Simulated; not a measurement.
# C2GeOH5F3, a composed functional: a self-consistent calculation at fixed positions

Program: an electronic-structure code (development build), plane waves with its own PAW datasets. The system is an isolated atom, molecule or cluster in a periodic box.

## Input

Lengths are in Å, energies in eV and positions fractional. Keys for the starting density, mixing and convergence are left out.

```yaml
crystal:
  lattice:
    - [13.343705, 0.0, 0.0]
    - [0.0, 13.22365, 0.0]
    - [0.0, 0.0, 13.792683]
  atoms:
    - { symbol: C, position: [0.575863049, 0.550724587, 0.515313004] }
    - { symbol: C, position: [0.552084425, 0.527440757, 0.617901856] }
    - { symbol: Ge, position: [0.492731367, 0.461012361, 0.430958442] }
    - { symbol: O, position: [0.355991621, 0.462138011, 0.479658294] }
    - { symbol: H, position: [0.651622196, 0.540596172, 0.495121463] }
    - { symbol: F, position: [0.556962036, 0.648459352, 0.491864697] }
    - { symbol: F, position: [0.460531035, 0.553004607, 0.635941296] }
    - { symbol: F, position: [0.582594828, 0.443643767, 0.645767978] }
    - { symbol: H, position: [0.604407047, 0.591478412, 0.662962555] }
    - { symbol: H, position: [0.47772374, 0.499352135, 0.337037445] }
    - { symbol: H, position: [0.532446269, 0.351540648, 0.435557654] }
    - { symbol: H, position: [0.348377804, 0.523802162, 0.504749282] }
kpoints:
  mp_grid: { grid: [1, 1, 1], shift: [0, 0, 0] }
magnetization:
  spin_polarized: false
scf:
  occupations: { method: gaussian, width: 0.0393 }
hamiltonian:
  pseudopotentials: { kind: paw }
  xc: { exchange: pbe, correlation: pbe, exx: { coeff: 0.097 } }
basis:
  ecutwfc: 420
```

## Result

- Free energy: -7865.0567 eV per cell, -655.4214 eV per atom (its zero depends on the PAW datasets)
- Valence electrons: 54
- k-points at the start of the run: 1
- Spin: not polarised

Electrons near each atom are the smooth valence density's integral over a sphere (radii in Å: C 1.06, Ge 1.40, O 0.95, H 0.66, F 0.96). The spheres may overlap, only waves up to 11 Å⁻¹ are summed, and the values aren't ionic charges.

| Atom | Electrons |
|---|---|
| C 1 | 4.92 |
| C 2 | 5.99 |
| Ge 3 | 13.67 |
| O 4 | 5.87 |
| H 5 | 0.93 |
| F 6 | 6.86 |
| F 7 | 6.93 |
| F 8 | 6.99 |
| H 9 | 0.74 |
| H 10 | 0.78 |
| H 11 | 0.68 |
| H 12 | 1.28 |

Long-wave Fourier components of the smooth valence density, as its integral over the cell times exp(-iG·r), in electrons:

| h k l | d, Å | Re | Im |
|---|---|---|---|
| 0 0 1 | 13.793 | -44.5 | 6.46 |
| 1 0 0 | 13.344 | -47.3 | 2.34 |
| 0 1 0 | 13.224 | -47.8 | 2.66 |
| 1 0 1 | 9.590 | 35.1 | -6.60 |
| 1 0 -1 | 9.590 | 42.4 | 4.41 |
| 0 1 1 | 9.545 | 36.7 | -8.78 |
| 0 1 -1 | 9.545 | 41.4 | 3.30 |
| 1 1 0 | 9.393 | 39.2 | -3.76 |
| 1 -1 0 | 9.393 | 44.3 | 1.68 |
| 1 1 1 | 7.763 | -25.3 | 8.98 |
| 1 1 -1 | 7.763 | -36.6 | -3.61 |
| 1 -1 1 | 7.763 | -35.6 | 1.22 |
| 1 -1 -1 | 7.763 | -37.9 | -6.82 |
| 0 0 2 | 6.896 | 23.2 | -4.64 |

This state isn't known to be the ground state.
